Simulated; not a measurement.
# Ru3B2Tb, a composed functional: a self-consistent calculation at fixed positions

Program: an electronic-structure code (development build), plane waves with its own PAW datasets. The cell is a known structure type with other elements put in, at an estimated volume. It was generated, and needn't be a real material.

## Input

Lengths are in Å, energies in eV and positions fractional. Keys for the starting density, mixing and convergence are left out.

```yaml
crystal:
  lattice:
    - [5.536324, 0.0, 0.0]
    - [-2.768162, 4.794599, 0.0]
    - [0.0, 0.0, 3.074623]
  atoms:
    - { symbol: Ru, position: [0.5, 0.0, 0.5] }
    - { symbol: Ru, position: [0.5, 0.5, 0.5] }
    - { symbol: Ru, position: [0.0, 0.5, 0.5] }
    - { symbol: B, position: [0.3333, 0.6667, 0.0] }
    - { symbol: B, position: [0.6666, 0.3333, 0.0] }
    - { symbol: Tb, position: [0.0, 0.0, 0.0] }
kpoints:
  mp_grid: { grid: [4, 4, 6], shift: [0.0, 0.0, 0.0] }
magnetization:
  spin_polarized: false
scf:
  occupations: { method: gaussian, width: 0.0329 }
  lower_state_search: "off"
hamiltonian:
  pseudopotentials: { kind: paw }
  xc:
    exchange: { pbe: { weight: 1.0, kappa: 0.798, mu: 0.2474 } }
    correlation: { pbe: { weight: 1.0, beta: 0.0484 } }
basis:
  ecutwfc: 420
```

## Result

- Free energy: -28015.1055 eV per cell, -4669.1842 eV per atom (its zero depends on the PAW datasets)
- Energy extrapolated to zero smearing: -28015.0968 eV per cell
- Valence electrons: 73
- k-points at the start of the run: 28
- Spin: not polarised

Electrons near each atom are the smooth valence density's integral over a sphere (radii in Å: Ru 1.40, B 1.15, Tb 1.40). The spheres may overlap, only waves up to 11 Å⁻¹ are summed, and the values aren't ionic charges.

| Atom | Electrons |
|---|---|
| Ru 1 | 15.42 |
| Ru 2 | 15.42 |
| Ru 3 | 15.42 |
| B 4 | 3.07 |
| B 5 | 3.07 |
| Tb 6 | 16.94 |

Long-wave Fourier components of the smooth valence density, as its integral over the cell times exp(-iG·r), in electrons:

| h k l | d, Å | Re | Im |
|---|---|---|---|
| 0 1 0 | 4.795 | 0.04 | 0.00 |
| 1 0 0 | 4.795 | 0.04 | 0.00 |
| 1 -1 0 | 4.795 | 0.04 | 0.00 |
| 0 0 1 | 3.075 | -14.9 | 0.00 |
| 1 1 0 | 2.768 | 4.21 | 0.00 |
| 1 -2 0 | 2.768 | 4.21 | 0.00 |
| 2 -1 0 | 2.768 | 4.21 | 0.00 |
| 0 1 1 | 2.588 | 17.5 | 0.00 |
| 0 1 -1 | 2.588 | 17.5 | 0.00 |
| 1 0 1 | 2.588 | 17.5 | 0.00 |
| 1 0 -1 | 2.588 | 17.5 | 0.00 |
| 1 -1 1 | 2.588 | 17.5 | 0.00 |
| 1 -1 -1 | 2.588 | 17.5 | 0.00 |
| 0 2 0 | 2.397 | 31.1 | 0.00 |

A later search on this cell and these settings reached a state 7.7 meV per atom lower, so the state above isn't the ground state.
